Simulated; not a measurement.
# Co2O4H2, PBE: a self-consistent calculation at fixed positions

Program: an electronic-structure code (development build), plane waves with its own PAW datasets. The cell matches entry 9009885 of the Crystallography Open Database, at 1.005 times its volume per atom.

## Input

Lengths are in Å, energies in eV and positions fractional. Keys for the starting density, mixing and convergence are left out.

```yaml
crystal:
  lattice:
    - [2.858726, 0.0, 0.0]
    - [-1.429363, 2.475732, 0.0]
    - [-2.858726, 1.650488, 8.9174]
  atoms:
    - { symbol: Co, position: [0.0, 0.0, 0.0] }
    - { symbol: Co, position: [0.0, 0.0, 0.5] }
    - { symbol: O, position: [0.4051, 0.5949, 0.10765] }
    - { symbol: O, position: [0.4051, 0.5949, 0.60765] }
    - { symbol: O, position: [0.5949, 0.4051, 0.39235] }
    - { symbol: O, position: [0.5949, 0.4051, 0.89235] }
    - { symbol: H, position: [0.5, 0.5, 0.25] }
    - { symbol: H, position: [0.5, 0.5, 0.75] }
kpoints:
  mp_grid: { grid: [7, 7, 2], shift: [0.0, 0.0, 0.0] }
magnetization:
  spin_polarized: true
  magnetic_field: -44.16
scf:
  occupations: { method: fermi_dirac }
hamiltonian:
  pseudopotentials: { kind: paw }
  xc: pbe
basis:
  ecutwfc: 420
```

## Result

- Free energy: -12552.0775 eV per cell, -1569.0097 eV per atom (its zero depends on the PAW datasets)
- Energy extrapolated to zero smearing: -12552.0755 eV per cell
- Valence electrons: 60
- k-points at the start of the run: 32
- Spin: collinear, with every site's spin moment under 0.01 μB

Electrons near each atom are the smooth valence density's integral over a sphere (radii in Å: Co 1.39, O 0.95, H 0.66). The spheres may overlap, only waves up to 11 Å⁻¹ are summed, and the values aren't ionic charges.

| Atom | Electrons |
|---|---|
| Co 1 | 17.88 |
| Co 2 | 17.88 |
| O 3 | 5.76 |
| O 4 | 5.76 |
| O 5 | 5.76 |
| O 6 | 5.76 |
| H 7 | 0.71 |
| H 8 | 0.71 |

Long-wave Fourier components of the smooth valence density, as its integral over the cell times exp(-iG·r), in electrons:

| h k l | d, Å | Re | Im |
|---|---|---|---|
| 0 0 2 | 4.459 | 32.1 | 0.00 |
| 0 1 0 | 2.434 | 8.90 | 0.00 |
| 1 0 0 | 2.434 | 8.90 | 0.00 |
| 1 -1 -2 | 2.434 | 8.90 | 0.00 |
| 0 1 2 | 2.322 | 27.6 | 0.00 |
| 1 0 -2 | 2.322 | 27.6 | 0.00 |
| 1 -1 0 | 2.322 | 27.6 | 0.00 |
| 0 0 4 | 2.229 | 9.02 | 0.00 |
| 0 1 -2 | 1.990 | 11.0 | 0.00 |
| 1 0 2 | 1.990 | 11.0 | 0.00 |
| 1 -1 -4 | 1.990 | 11.0 | 0.00 |
| 0 1 4 | 1.817 | 27.2 | 0.00 |
| 1 0 -4 | 1.817 | 27.2 | 0.00 |
| 1 -1 2 | 1.817 | 27.2 | 0.00 |

This state isn't known to be the ground state.
